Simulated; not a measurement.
# RuLiS4Fe, r2SCAN: a self-consistent calculation at fixed positions

Program: an electronic-structure code (development build), plane waves with its own PAW datasets. The cell is a known structure type with other elements put in, at an estimated volume. It was generated, and needn't be a real material.

## Input

Lengths are in Å, energies in eV and positions fractional. Keys for the starting density, mixing and convergence are left out.

```yaml
crystal:
  lattice:
    - [0.0, 5.61526293, 0.0]
    - [5.61526293, 0.0, 0.0]
    - [2.80763146, 2.80763146, -4.36166422]
  atoms:
    - { symbol: Ru, position: [0.75, 0.25, 0.5] }
    - { symbol: Li, position: [0.5, 0.5, 0.0] }
    - { symbol: S, position: [0.412, 0.9223, 0.7304] }
    - { symbol: S, position: [0.0777, 0.1424, 0.2696] }
    - { symbol: S, position: [0.8576, 0.3473, 0.7304] }
    - { symbol: S, position: [0.6527, 0.588, 0.2696] }
    - { symbol: Fe, position: [0.0, 0.0, 0.0] }
kpoints:
  mp_grid: { grid: [4, 4, 4], shift: [0.0, 0.0, 0.5] }
magnetization:
  spin_polarized: false
scf:
  occupations: { method: methfessel_paxton, width: 0.1684 }
  lower_state_search: "off"
hamiltonian:
  pseudopotentials: { kind: paw }
  xc: r2scan
basis:
  ecutwfc: 500
```

## Result

- Free energy: -14205.1769 eV per cell, -2029.3110 eV per atom (its zero depends on the PAW datasets)
- Energy extrapolated to zero smearing: -14205.1735 eV per cell
- Valence electrons: 59
- k-points at the start of the run: 12
- Spin: not polarised

Electrons near each atom are the smooth valence density's integral over a sphere (radii in Å: Ru 1.40, Li 1.40, S 1.32, Fe 1.40). The spheres may overlap, only waves up to 11 Å⁻¹ are summed, and the values aren't ionic charges.

| Atom | Electrons |
|---|---|
| Ru 1 | 16.64 |
| Li 2 | 3.03 |
| S 3 | 5.77 |
| S 4 | 5.77 |
| S 5 | 5.77 |
| S 6 | 5.77 |
| Fe 7 | 15.73 |

Long-wave Fourier components of the smooth valence density, as its integral over the cell times exp(-iG·r), in electrons:

| h k l | d, Å | Re | Im |
|---|---|---|---|
| 0 1 1 | 4.722 | 11.8 | 15.3 |
| 1 0 1 | 4.722 | 11.8 | -15.3 |
| 0 1 0 | 4.722 | 11.8 | -15.3 |
| 1 0 0 | 4.722 | 11.8 | 15.3 |
| 0 0 1 | 4.362 | 1.32 | 0.00 |
| 1 -1 0 | 3.971 | 2.75 | 0.00 |
| 1 1 1 | 3.971 | 2.75 | 0.00 |
| 1 1 2 | 2.936 | 22.6 | 9.58 |
| 1 1 0 | 2.936 | 22.6 | -9.58 |
| 1 -1 1 | 2.936 | 22.6 | -9.58 |
| 1 -1 -1 | 2.936 | 22.6 | 9.58 |
| 0 2 1 | 2.808 | 13.4 | 0.00 |
| 2 0 1 | 2.808 | 13.4 | 0.00 |
| 0 1 2 | 2.582 | 8.47 | -7.35 |

This state isn't known to be the ground state.
